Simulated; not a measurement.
# Fe4As4S4, BLYP: a self-consistent calculation at fixed positions

Program: an electronic-structure code (development build), plane waves with its own PAW datasets. The cell matches entry 2104752 of the Crystallography Open Database, at 1.036 times its volume per atom.

## Input

Lengths are in Å, energies in eV and positions fractional. Keys for the starting density, mixing and convergence are left out.

```yaml
crystal:
  lattice:
    - [5.81198635, 0.0, 0.0]
    - [0.0, 5.73755751, 0.0]
    - [-2.21178617, 0.0, 5.42252773]
  atoms:
    - { symbol: Fe, position: [0.272, 0.0, 0.289] }
    - { symbol: Fe, position: [0.728, 0.0, 0.711] }
    - { symbol: Fe, position: [0.275, 0.502, 0.787] }
    - { symbol: Fe, position: [0.725, 0.498, 0.213] }
    - { symbol: As, position: [0.154, 0.371, 0.363] }
    - { symbol: As, position: [0.846, 0.629, 0.637] }
    - { symbol: As, position: [0.155, 0.129, 0.863] }
    - { symbol: As, position: [0.845, 0.871, 0.137] }
    - { symbol: S, position: [0.346, 0.63, 0.175] }
    - { symbol: S, position: [0.654, 0.37, 0.825] }
    - { symbol: S, position: [0.343, 0.869, 0.675] }
    - { symbol: S, position: [0.657, 0.131, 0.325] }
kpoints:
  mp_grid: { grid: [4, 3, 4], shift: [0.5, 0.5, 0.5] }
magnetization:
  spin_polarized: false
scf:
  occupations: { method: fermi_dirac, width: 0.1032 }
  lower_state_search: "off"
hamiltonian:
  pseudopotentials: { kind: paw }
  xc: blyp
basis:
  ecutwfc: 420
```

## Result

- Free energy: -41049.6967 eV per cell, -3420.8081 eV per atom (its zero depends on the PAW datasets)
- Energy extrapolated to zero smearing: -41049.6536 eV per cell
- Valence electrons: 148
- k-points at the start of the run: 24
- Spin: not polarised

Electrons near each atom are the smooth valence density's integral over a sphere (radii in Å: Fe 1.40, As 1.40, S 1.32). The spheres may overlap, only waves up to 11 Å⁻¹ are summed, and the values aren't ionic charges.

| Atom | Electrons |
|---|---|
| Fe 1 | 16.25 |
| Fe 2 | 16.25 |
| Fe 3 | 16.29 |
| Fe 4 | 16.29 |
| As 5 | 14.24 |
| As 6 | 14.24 |
| As 7 | 14.24 |
| As 8 | 14.24 |
| S 9 | 5.54 |
| S 10 | 5.54 |
| S 11 | 5.54 |
| S 12 | 5.54 |

Long-wave Fourier components of the smooth valence density, as its integral over the cell times exp(-iG·r), in electrons:

| h k l | d, Å | Re | Im |
|---|---|---|---|
| 0 1 0 | 5.738 | -0.04 | 0.00 |
| 0 0 1 | 5.423 | -0.35 | 0.00 |
| 1 0 0 | 5.381 | 10.7 | 0.00 |
| 1 0 -1 | 4.842 | -0.37 | 0.00 |
| 0 1 1 | 3.941 | 3.72 | 0.00 |
| 0 1 -1 | 3.941 | 4.41 | 0.00 |
| 1 1 0 | 3.925 | -18.2 | 0.00 |
| 1 -1 0 | 3.925 | 19.2 | 0.00 |
| 1 1 -1 | 3.700 | 38.3 | 0.00 |
| 1 -1 -1 | 3.700 | 38.2 | 0.00 |
| 1 0 1 | 3.254 | -0.06 | 0.00 |
| 1 0 -2 | 2.901 | -40.1 | 0.00 |
| 2 0 -1 | 2.882 | 1.07 | 0.00 |
| 0 2 0 | 2.869 | 42.1 | 0.00 |

This state isn't known to be the ground state.
